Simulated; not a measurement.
# P2Ag2K4, PBE: a self-consistent calculation at fixed positions

Program: an electronic-structure code (development build), plane waves with its own PAW datasets. The cell is strained, with displaced atoms. It was generated, and needn't be a real material.

## Input

Lengths are in Å, energies in eV and positions fractional. Keys for the starting density, mixing and convergence are left out.

```yaml
crystal:
  lattice:
    - [4.772432, 3.756976, -0.076846]
    - [4.754477, -3.734075, -0.044709]
    - [0.073877, 0.024911, -5.86748]
  atoms:
    - { symbol: P, position: [0.279661, 0.814581, 0.71185] }
    - { symbol: P, position: [0.777198, 0.257839, 0.235934] }
    - { symbol: Ag, position: [0.530073, 0.545351, 0.965247] }
    - { symbol: Ag, position: [0.452442, 0.567263, 0.505765] }
    - { symbol: K, position: [0.655329, 0.946317, 0.772438] }
    - { symbol: K, position: [0.318789, 0.995716, 0.283344] }
    - { symbol: K, position: [0.967325, 0.709059, 0.283446] }
    - { symbol: K, position: [0.096444, 0.27345, 0.759585] }
kpoints:
  mp_grid: { grid: [3, 3, 3], shift: [0.0, 0.0, 0.5] }
magnetization:
  spin_polarized: false
scf:
  occupations: { method: fermi_dirac }
  lower_state_search: "off"
hamiltonian:
  pseudopotentials: { kind: paw }
  xc: pbe
basis:
  ecutwfc: 420
```

## Result

- Free energy: -22843.1542 eV per cell, -2855.3943 eV per atom (its zero depends on the PAW datasets)
- Energy extrapolated to zero smearing: -22843.1541 eV per cell
- Valence electrons: 84
- k-points at the start of the run: 14
- Spin: not polarised

Electrons near each atom are the smooth valence density's integral over a sphere (radii in Å: P 1.39, Ag 1.40, K 1.40). The spheres may overlap, only waves up to 11 Å⁻¹ are summed, and the values aren't ionic charges.

| Atom | Electrons |
|---|---|
| P 1 | 5.26 |
| P 2 | 4.29 |
| Ag 3 | 18.14 |
| Ag 4 | 18.46 |
| K 5 | 7.97 |
| K 6 | 7.96 |
| K 7 | 7.88 |
| K 8 | 7.91 |

Long-wave Fourier components of the smooth valence density, as the integral over the cell of the density times exp(-iG·r), in electrons:

| h k l | d, Å | Re | Im |
|---|---|---|---|
| 1 0 0 | 5.901 | -26.7 | -5.07 |
| 0 1 0 | 5.875 | -18.8 | 13.8 |
| 0 0 1 | 5.866 | -2.58 | 4.40 |
| 1 1 0 | 4.762 | 20.7 | -13.1 |
| 1 0 1 | 4.207 | -1.13 | 3.13 |
| 0 1 1 | 4.170 | 2.36 | -6.31 |
| 0 1 -1 | 4.132 | -4.20 | -2.50 |
| 1 0 -1 | 4.115 | -0.41 | 16.3 |
| 1 -1 0 | 3.745 | 17.8 | 10.5 |
| 1 1 1 | 3.744 | 1.16 | -5.07 |
| 1 1 -1 | 3.652 | -4.93 | -3.06 |
| 1 -1 1 | 3.169 | -15.7 | 2.62 |
| 1 -1 -1 | 3.145 | 23.1 | -10.9 |
| 2 0 0 | 2.951 | 19.9 | 0.15 |

This state isn't known to be the ground state.
